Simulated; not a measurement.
# K2Gd2S4, r2SCAN: a self-consistent calculation at fixed positions

Program: an electronic-structure code (development build), plane waves with its own PAW datasets. The cell matches entry 4004087 of the Crystallography Open Database, at 1.007 times its volume per atom.

## Input

Lengths are in Å, energies in eV and positions fractional. Keys for the starting density, mixing and convergence are left out.

```yaml
crystal:
  lattice:
    - [4.08677838, 2.35949625, 14.64595313]
    - [-2.04338919, 1.17974813, 7.32297657]
    - [0.0, -2.35949625, 7.32297657]
  atoms:
    - { symbol: K, position: [0.0, 0.0, 0.0] }
    - { symbol: K, position: [0.5, 0.0, 0.0] }
    - { symbol: Gd, position: [0.25, 0.5, 0.5], spin: 7.0 }
    - { symbol: Gd, position: [0.75, 0.5, 0.5], spin: -7.0 }
    - { symbol: S, position: [0.1208, 0.2416, 0.2416] }
    - { symbol: S, position: [0.6208, 0.2416, 0.2416] }
    - { symbol: S, position: [0.3792, 0.7584, 0.7584] }
    - { symbol: S, position: [0.8792, 0.7584, 0.7584] }
kpoints:
  mp_grid: { grid: [3, 5, 5], shift: [0.0, 0.0, 0.0] }
magnetization:
  spin_polarized: true
scf:
  occupations: { method: fermi_dirac }
hamiltonian:
  pseudopotentials: { kind: paw }
  xc: r2scan
basis:
  ecutwfc: 500
```

## Result

- Free energy: -25417.4982 eV per cell, -3177.1873 eV per atom (its zero depends on the PAW datasets)
- Energy extrapolated to zero smearing: -25417.4982 eV per cell
- Valence electrons: 78
- k-points at the start of the run: 24
- Spin: collinear
- Total spin moment of the cell: about 0.0 μB

Electrons near each atom are the smooth valence density's integral over a sphere (radii in Å: K 1.40, Gd 1.40, S 1.32). The spheres may overlap, only waves up to 11 Å⁻¹ are summed, and the values aren't ionic charges. The spin moments are the program's own, from other spheres that don't overlap.

| Atom | Electrons | Spin moment, μB |
|---|---|---|
| K 1 | 7.88 | 0.00 |
| K 2 | 7.88 | 0.00 |
| Gd 3 | 15.53 | 6.99 |
| Gd 4 | 15.53 | -6.99 |
| S 5 | 5.37 | -0.01 |
| S 6 | 5.37 | 0.01 |
| S 7 | 5.37 | -0.01 |
| S 8 | 5.37 | 0.01 |

Long-wave Fourier components of the smooth valence density, as its integral over the cell times exp(-iG·r), in electrons:

| h k l | d, Å | Re | Im |
|---|---|---|---|
| 2 1 1 | 7.323 | -19.4 | 0.00 |
| 4 2 2 | 3.662 | 22.1 | 0.00 |
| 2 0 0 | 3.494 | -11.0 | 0.00 |
| 0 0 1 | 3.494 | -11.0 | 0.00 |
| 0 1 0 | 3.494 | -11.0 | 0.00 |
| 0 1 1 | 3.369 | 20.9 | 0.00 |
| 2 1 0 | 3.369 | 20.9 | 0.00 |
| 2 0 1 | 3.369 | 20.9 | 0.00 |
| 4 1 1 | 2.975 | 41.0 | 0.00 |
| 2 1 2 | 2.975 | 41.0 | 0.00 |
| 2 2 1 | 2.975 | 41.0 | 0.00 |
| 2 2 2 | 2.756 | -7.45 | 0.00 |
| 4 1 2 | 2.756 | -7.45 | 0.00 |
| 4 2 1 | 2.756 | -7.45 | 0.00 |

This state isn't known to be the ground state.
